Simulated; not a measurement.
# MgCl2, PBE0: a self-consistent calculation at fixed positions

Program: an electronic-structure code (development build), plane waves with its own PAW datasets. The cell is a known structure type with other elements put in, at an estimated volume. It was generated, and needn't be a real material.

## Input

Lengths are in Å, energies in eV and positions fractional. Keys for the starting density, mixing and convergence are left out.

```yaml
crystal:
  lattice:
    - [3.700983, 0.0, 0.0]
    - [-1.850492, 3.205146, 0.0]
    - [0.0, -2.136761, 5.847001]
  atoms:
    - { symbol: Mg, position: [0.0, 0.0, 0.0] }
    - { symbol: Cl, position: [0.25, 0.5, 0.75] }
    - { symbol: Cl, position: [0.75, 0.5, 0.25] }
kpoints:
  mp_grid: { grid: [4, 4, 2], shift: [0, 0, 0] }
magnetization:
  spin_polarized: false
scf:
  occupations: { method: fermi_dirac, width: 0.032 }
hamiltonian:
  pseudopotentials: { kind: paw }
  xc: pbe0
basis:
  ecutwfc: 420
```

## Result

The hybrid ran on the mesh above. Its free energy and density were then corrected to a 6×6×3 mesh, by adding the change that a PBE run showed between the two meshes.

- Free energy: -4090.6920 eV per cell, -1363.5640 eV per atom (its zero depends on the PAW datasets)
- Valence electrons: 24
- k-points at the start of the run: 14
- Spin: not polarised

Electrons near each atom are the smooth valence density's integral over a sphere (radii in Å: Mg 1.40, Cl 1.28). The spheres may overlap, only waves up to 11 Å⁻¹ are summed, and the values aren't ionic charges.

| Atom | Electrons |
|---|---|
| Mg 1 | 8.82 |
| Cl 2 | 6.26 |
| Cl 3 | 6.26 |

Long-wave Fourier components of the smooth valence density, as its integral over the cell times exp(-iG·r), in electrons:

| h k l | d, Å | Re | Im |
|---|---|---|---|
| 0 0 1 | 5.847 | 8.68 | 0.00 |
| 1 0 0 | 3.153 | 7.13 | 0.00 |
| 1 -1 0 | 3.153 | 7.13 | 0.00 |
| 0 1 -1 | 3.153 | 7.13 | 0.00 |
| 1 -1 1 | 3.010 | -0.07 | 0.00 |
| 0 1 0 | 3.010 | -0.07 | 0.00 |
| 1 0 -1 | 3.010 | -0.07 | 0.00 |
| 0 0 2 | 2.924 | 0.21 | 0.00 |
| 0 1 -2 | 2.588 | 12.1 | 0.00 |
| 1 0 1 | 2.588 | 12.1 | 0.00 |
| 1 -1 -1 | 2.588 | 12.1 | 0.00 |
| 1 0 -2 | 2.366 | 6.19 | 0.00 |
| 1 -1 2 | 2.366 | 6.19 | 0.00 |
| 0 1 1 | 2.366 | 6.19 | 0.00 |

This state isn't known to be the ground state.
